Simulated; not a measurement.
# P8Ni8Y4, r2SCAN: a self-consistent calculation at fixed positions

Program: an electronic-structure code (development build), plane waves with its own PAW datasets. The cell is disordered. It was generated, and needn't be a real material.

## Input

Lengths are in Å, energies in eV and positions fractional. Keys for the starting density, mixing and convergence are left out.

```yaml
crystal:
  lattice:
    - [6.982689, 0.120589, -0.819522]
    - [-0.248552, 7.15313, 0.002391]
    - [-0.965001, -1.337713, 6.381818]
  atoms:
    - { symbol: P, position: [0.028546, 0.051014, 0.681393] }
    - { symbol: P, position: [0.974403, 0.554949, 0.991031] }
    - { symbol: P, position: [0.762278, 0.042646, 0.32234] }
    - { symbol: P, position: [0.426658, 0.492471, 0.306712] }
    - { symbol: P, position: [0.169563, 0.33081, 0.06753] }
    - { symbol: P, position: [0.743839, 0.884658, 0.56926] }
    - { symbol: P, position: [0.314505, 0.214878, 0.823617] }
    - { symbol: P, position: [0.700356, 0.344415, 0.352213] }
    - { symbol: Ni, position: [0.841406, 0.311635, 0.698812] }
    - { symbol: Ni, position: [0.808754, 0.298799, 0.047837] }
    - { symbol: Ni, position: [0.496029, 0.350725, 0.641676] }
    - { symbol: Ni, position: [0.359136, 0.974749, 0.222535] }
    - { symbol: Ni, position: [0.454236, 0.007291, 0.605679] }
    - { symbol: Ni, position: [0.525302, 0.685256, 0.644418] }
    - { symbol: Ni, position: [0.235173, 0.530478, 0.835551] }
    - { symbol: Ni, position: [0.912386, 0.629556, 0.659533] }
    - { symbol: "Y", position: [0.626845, 0.645018, 0.073467] }
    - { symbol: "Y", position: [0.092735, 0.285674, 0.431512] }
    - { symbol: "Y", position: [0.952762, 0.934692, 0.016993] }
    - { symbol: "Y", position: [0.142569, 0.727772, 0.403834] }
kpoints:
  mp_grid: { grid: [3, 3, 3], shift: [0.5, 0.0, 0.5] }
magnetization:
  spin_polarized: false
scf:
  occupations: { method: fermi_dirac }
  lower_state_search: "off"
hamiltonian:
  pseudopotentials: { kind: paw }
  xc: r2scan
basis:
  ecutwfc: 500
```

## Result

- Free energy: -68276.8528 eV per cell, -3413.8426 eV per atom (its zero depends on the PAW datasets)
- Energy extrapolated to zero smearing: -68276.6593 eV per cell
- Valence electrons: 228
- k-points at the start of the run: 14
- Spin: not polarised

Electrons near each atom are the smooth valence density's integral over a sphere (radii in Å: P 1.39, Ni 1.38, Y 1.40). The spheres may overlap, only waves up to 11 Å⁻¹ are summed, and the values aren't ionic charges.

| Atom | Electrons |
|---|---|
| P 1 | 5.20 |
| P 2 | 5.28 |
| P 3 | 5.00 |
| P 4 | 5.08 |
| P 5 | 5.25 |
| P 6 | 5.15 |
| P 7 | 5.10 |
| P 8 | 5.05 |
| Ni 9 | 18.12 |
| Ni 10 | 17.93 |
| Ni 11 | 17.83 |
| Ni 12 | 17.35 |
| Ni 13 | 17.85 |
| Ni 14 | 17.86 |
| Ni 15 | 17.85 |
| Ni 16 | 17.95 |
| Y 17 | 8.99 |
| Y 18 | 9.19 |
| Y 19 | 9.12 |
| Y 20 | 9.00 |

Long-wave Fourier components of the smooth valence density, as the integral over the cell of the density times exp(-iG·r), in electrons:

| h k l | d, Å | Re | Im |
|---|---|---|---|
| 0 1 0 | 6.998 | -23.8 | -10.8 |
| 1 0 0 | 6.769 | -9.79 | 6.10 |
| 0 0 1 | 6.221 | -20.9 | 42.9 |
| 1 0 -1 | 5.359 | 34.4 | 9.23 |
| 0 1 -1 | 5.224 | -8.18 | 28.2 |
| 1 -1 0 | 5.053 | -29.1 | -3.56 |
| 1 1 0 | 4.697 | -0.05 | -19.7 |
| 1 1 -1 | 4.531 | 31.6 | 4.08 |
| 0 1 1 | 4.231 | -4.91 | -42.9 |
| 1 0 1 | 4.065 | 12.0 | 0.16 |
| 1 -1 -1 | 4.023 | 7.41 | 9.20 |
| 1 -1 1 | 3.828 | -5.07 | 14.3 |
| 0 2 0 | 3.499 | -0.39 | 6.15 |
| 2 0 0 | 3.384 | 15.7 | 37.7 |

This state isn't known to be the ground state. Spin polarisation was switched off, and a magnetic state may lie much lower.
